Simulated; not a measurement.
# Sn4Ni4Co4, PBE: a self-consistent calculation at fixed positions

Program: an electronic-structure code (development build), plane waves with its own PAW datasets. The cell is strained, with displaced atoms. It was generated, and needn't be a real material.

## Input

Lengths are in Å, energies in eV and positions fractional. Keys for the starting density, mixing and convergence are left out.

```yaml
crystal:
  lattice:
    - [2.071014, 3.541542, -5.158401]
    - [-2.004839, 3.542725, 0.026986]
    - [1.982109, 3.568991, 5.142041]
  atoms:
    - { symbol: Sn, position: [0.005263, 0.390127, 0.317686] }
    - { symbol: Sn, position: [0.549337, 0.335238, 0.751203] }
    - { symbol: Sn, position: [0.491608, 0.6707, 0.2193] }
    - { symbol: Sn, position: [0.975244, 0.668521, 0.695637] }
    - { symbol: Ni, position: [0.326838, 0.300857, 0.086104] }
    - { symbol: Ni, position: [0.843152, 0.326068, 0.550983] }
    - { symbol: Ni, position: [0.225692, 0.606235, 0.506376] }
    - { symbol: Ni, position: [0.659131, 0.70081, 0.922886] }
    - { symbol: Co, position: [0.049553, 0.97925, 0.048774] }
    - { symbol: Co, position: [0.582434, 0.925378, 0.542397] }
    - { symbol: Co, position: [0.254025, 0.982855, 0.764113] }
    - { symbol: Co, position: [0.772624, 0.949697, 0.279488] }
kpoints:
  mp_grid: { grid: [3, 5, 3], shift: [0.0, 0.5, 0.0] }
magnetization:
  spin_polarized: false
scf:
  occupations: { method: fermi_dirac }
  lower_state_search: "off"
hamiltonian:
  pseudopotentials: { kind: paw }
  xc: pbe
basis:
  ecutwfc: 420
```

## Result

- Free energy: -67951.8163 eV per cell, -5662.6514 eV per atom (its zero depends on the PAW datasets)
- Energy extrapolated to zero smearing: -67951.6443 eV per cell
- Valence electrons: 196
- k-points at the start of the run: 23
- Spin: not polarised

Electrons near each atom are the smooth valence density's integral over a sphere (radii in Å: Sn 1.40, Ni 1.38, Co 1.39). The spheres may overlap, only waves up to 11 Å⁻¹ are summed, and the values aren't ionic charges.

| Atom | Electrons |
|---|---|
| Sn 1 | 13.20 |
| Sn 2 | 13.20 |
| Sn 3 | 12.93 |
| Sn 4 | 13.11 |
| Ni 5 | 18.09 |
| Ni 6 | 19.07 |
| Ni 7 | 18.69 |
| Ni 8 | 18.39 |
| Co 9 | 16.74 |
| Co 10 | 17.37 |
| Co 11 | 17.07 |
| Co 12 | 17.42 |

Long-wave Fourier components of the smooth valence density, as its integral over the cell times exp(-iG·r), in electrons:

| h k l | d, Å | Re | Im |
|---|---|---|---|
| 1 0 0 | 5.840 | -1.45 | 3.91 |
| 0 0 1 | 5.772 | -11.6 | 5.27 |
| 1 0 -1 | 5.150 | -12.9 | -6.33 |
| 0 1 1 | 3.803 | 8.62 | -0.49 |
| 1 1 0 | 3.768 | -8.21 | -2.95 |
| 1 1 1 | 3.549 | 15.6 | -7.11 |
| 1 0 1 | 3.514 | -4.90 | -18.4 |
| 0 1 0 | 3.496 | 4.11 | 12.1 |
| 2 0 -1 | 3.100 | -7.51 | -2.58 |
| 1 0 -2 | 3.070 | 19.0 | -1.54 |
| 0 1 2 | 2.930 | -24.1 | -2.66 |
| 2 0 0 | 2.920 | -9.44 | -8.57 |
| 1 -1 -1 | 2.916 | 23.8 | -9.58 |
| 2 1 0 | 2.915 | 24.9 | -13.3 |

This state isn't known to be the ground state.
